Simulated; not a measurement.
# Rh4Ti4As4, r2SCAN: a self-consistent calculation at fixed positions

Program: an electronic-structure code (development build), plane waves with its own PAW datasets. The cell is a crystal's, with a point defect. It was generated, and needn't be a real material.

## Input

Lengths are in Å, energies in eV and positions fractional. Keys for the starting density, mixing and convergence are left out.

```yaml
crystal:
  lattice:
    - [6.389709, 0.225408, 0.21709]
    - [0.1358, 3.781154, 0.071072]
    - [0.253214, 0.137599, 7.03734]
  atoms:
    - { symbol: Rh, position: [0.851275, 0.227523, 0.064123] }
    - { symbol: Rh, position: [0.667069, 0.768174, 0.542184] }
    - { symbol: Ti, position: [0.366277, 0.29229, 0.45119] }
    - { symbol: Rh, position: [0.168151, 0.749975, 0.96736] }
    - { symbol: Rh, position: [0.968025, 0.221271, 0.663641] }
    - { symbol: Ti, position: [0.507252, 0.710899, 0.164507] }
    - { symbol: Ti, position: [0.484267, 0.234114, 0.788499] }
    - { symbol: Ti, position: [0.018491, 0.765068, 0.336495] }
    - { symbol: As, position: [0.248169, 0.213316, 0.12082] }
    - { symbol: As, position: [0.256853, 0.747693, 0.602106] }
    - { symbol: As, position: [0.745415, 0.280609, 0.371762] }
    - { symbol: As, position: [0.743774, 0.747685, 0.856968] }
kpoints:
  mp_grid: { grid: [3, 5, 3], shift: [0.0, 0.0, 0.0] }
magnetization:
  spin_polarized: false
scf:
  occupations: { method: tetrahedron }
  lower_state_search: "off"
hamiltonian:
  pseudopotentials: { kind: paw }
  xc: r2scan
basis:
  ecutwfc: 500
```

## Result

- Free energy: -55142.6373 eV per cell, -4595.2198 eV per atom (its zero depends on the PAW datasets)
- Valence electrons: 176
- k-points at the start of the run: 23
- Spin: not polarised

Electrons near each atom are the smooth valence density's integral over a sphere (radii in Å: Rh 1.40, Ti 1.40, As 1.40). The spheres may overlap, only waves up to 11 Å⁻¹ are summed, and the values aren't ionic charges.

| Atom | Electrons |
|---|---|
| Rh 1 | 16.69 |
| Rh 2 | 17.05 |
| Ti 3 | 11.84 |
| Rh 4 | 16.78 |
| Rh 5 | 16.36 |
| Ti 6 | 11.12 |
| Ti 7 | 11.08 |
| Ti 8 | 11.15 |
| As 9 | 15.01 |
| As 10 | 14.90 |
| As 11 | 15.21 |
| As 12 | 14.71 |

Long-wave Fourier components of the smooth valence density, as the integral over the cell of the density times exp(-iG·r), in electrons:

| h k l | d, Å | Re | Im |
|---|---|---|---|
| 0 0 1 | 7.021 | -3.30 | 2.72 |
| 1 0 0 | 6.366 | 4.89 | 5.52 |
| 1 0 1 | 4.884 | 6.19 | -7.01 |
| 1 0 -1 | 4.565 | 10.8 | -7.40 |
| 0 1 0 | 3.772 | 2.87 | 0.71 |
| 0 0 2 | 3.511 | 17.0 | -12.0 |
| 0 1 1 | 3.372 | -7.97 | 2.21 |
| 1 1 0 | 3.348 | 11.7 | -5.95 |
| 0 1 -1 | 3.276 | 14.3 | -4.77 |
| 2 0 0 | 3.183 | -24.5 | 1.85 |
| 1 0 2 | 3.167 | -16.6 | -8.47 |
| 1 -1 0 | 3.151 | -0.06 | 5.20 |
| 1 1 1 | 3.104 | -0.09 | -8.91 |
| 1 0 -2 | 2.990 | 20.7 | -2.30 |

This state isn't known to be the ground state.
